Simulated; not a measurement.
# F6PtMn, PBE +U: a self-consistent calculation at fixed positions

Program: an electronic-structure code (development build), plane waves with its own PAW datasets. The cell is strained, with displaced atoms. It was generated, and needn't be a real material.

## Input

Lengths are in Å, energies in eV and positions fractional. Keys for the starting density, mixing and convergence are left out.

```yaml
crystal:
  lattice:
    - [5.096777, -0.043424, 0.023673]
    - [-2.585995, 4.426723, -0.011248]
    - [0.047131, -2.936037, 4.809785]
  atoms:
    - { symbol: F, position: [0.259935, 0.892887, 0.728325] }
    - { symbol: F, position: [0.873867, 0.101855, 0.767794] }
    - { symbol: F, position: [0.608493, 0.438463, 0.754082] }
    - { symbol: F, position: [0.761794, 0.089842, 0.23169] }
    - { symbol: F, position: [0.158641, 0.904485, 0.245897] }
    - { symbol: F, position: [0.305982, 0.4987, 0.268561] }
    - { symbol: Pt, position: [0.96965, 0.964929, 0.956237] }
    - { symbol: Mn, position: [0.489177, 0.988017, 0.50957] }
kpoints:
  mp_grid: { grid: [4, 5, 4], shift: [0.5, 0.0, 0.0] }
magnetization:
  spin_polarized: true
scf:
  occupations: { method: fermi_dirac, width: 0.0258 }
hamiltonian:
  pseudopotentials: { kind: paw }
  xc: pbe
  hubbard:
    projectors: all-electron-ortho-atomic
    sites: [{ species: Mn, l: d, u_eff: 2.72 }]
basis:
  ecutwfc: 420
```

## Result

- Free energy: -21266.1476 eV per cell, -2658.2684 eV per atom (its zero depends on the PAW datasets)
- Energy extrapolated to zero smearing: -21266.1471 eV per cell
- Valence electrons: 75
- k-points at the start of the run: 40
- Spin: collinear
- Total spin moment of the cell: about 5.0 μB

Electrons near each atom are the smooth valence density's integral over a sphere (radii in Å: F 0.96, Pt 1.40, Mn 1.40). The spheres may overlap, only waves up to 11 Å⁻¹ are summed, and the values aren't ionic charges. The spin moments are the program's own, from other spheres that don't overlap.

| Atom | Electrons | Spin moment, μB |
|---|---|---|
| F 1 | 6.82 | 0.05 |
| F 2 | 6.94 | 0.03 |
| F 3 | 6.76 | 0.06 |
| F 4 | 6.74 | 0.03 |
| F 5 | 6.71 | 0.03 |
| F 6 | 6.72 | 0.04 |
| Pt 7 | 17.70 | 0.27 |
| Mn 8 | 15.36 | 3.41 |

Eigenvalues of the Hubbard occupation matrices (spin up; spin down):

- Mn 8 3d: 0.68 0.95 0.99 0.99 1.00; 0.05 0.06 0.07 0.11 0.15

Long-wave Fourier components of the smooth valence density, as its integral over the cell times exp(-iG·r), in electrons:

| h k l | d, Å | Re | Im |
|---|---|---|---|
| 0 0 1 | 4.810 | 1.44 | 4.43 |
| 1 -1 0 | 4.238 | 0.24 | 0.82 |
| 0 1 -1 | 4.212 | 0.39 | -3.40 |
| 1 0 0 | 4.200 | 2.06 | -1.09 |
| 1 -1 1 | 3.797 | 32.3 | 3.80 |
| 0 1 0 | 3.760 | 31.5 | 1.66 |
| 1 0 -1 | 3.730 | 31.2 | 5.53 |
| 1 0 1 | 2.796 | 13.4 | 4.67 |
| 0 1 -2 | 2.790 | 11.1 | 3.21 |
| 1 -1 -1 | 2.790 | 11.8 | -2.18 |
| 1 -2 1 | 2.563 | 3.71 | 1.48 |
| 2 -1 0 | 2.548 | 7.58 | 6.56 |
| 1 1 -1 | 2.526 | 7.17 | 0.31 |
| 1 -1 2 | 2.429 | -2.71 | 6.78 |

This state isn't known to be the ground state.
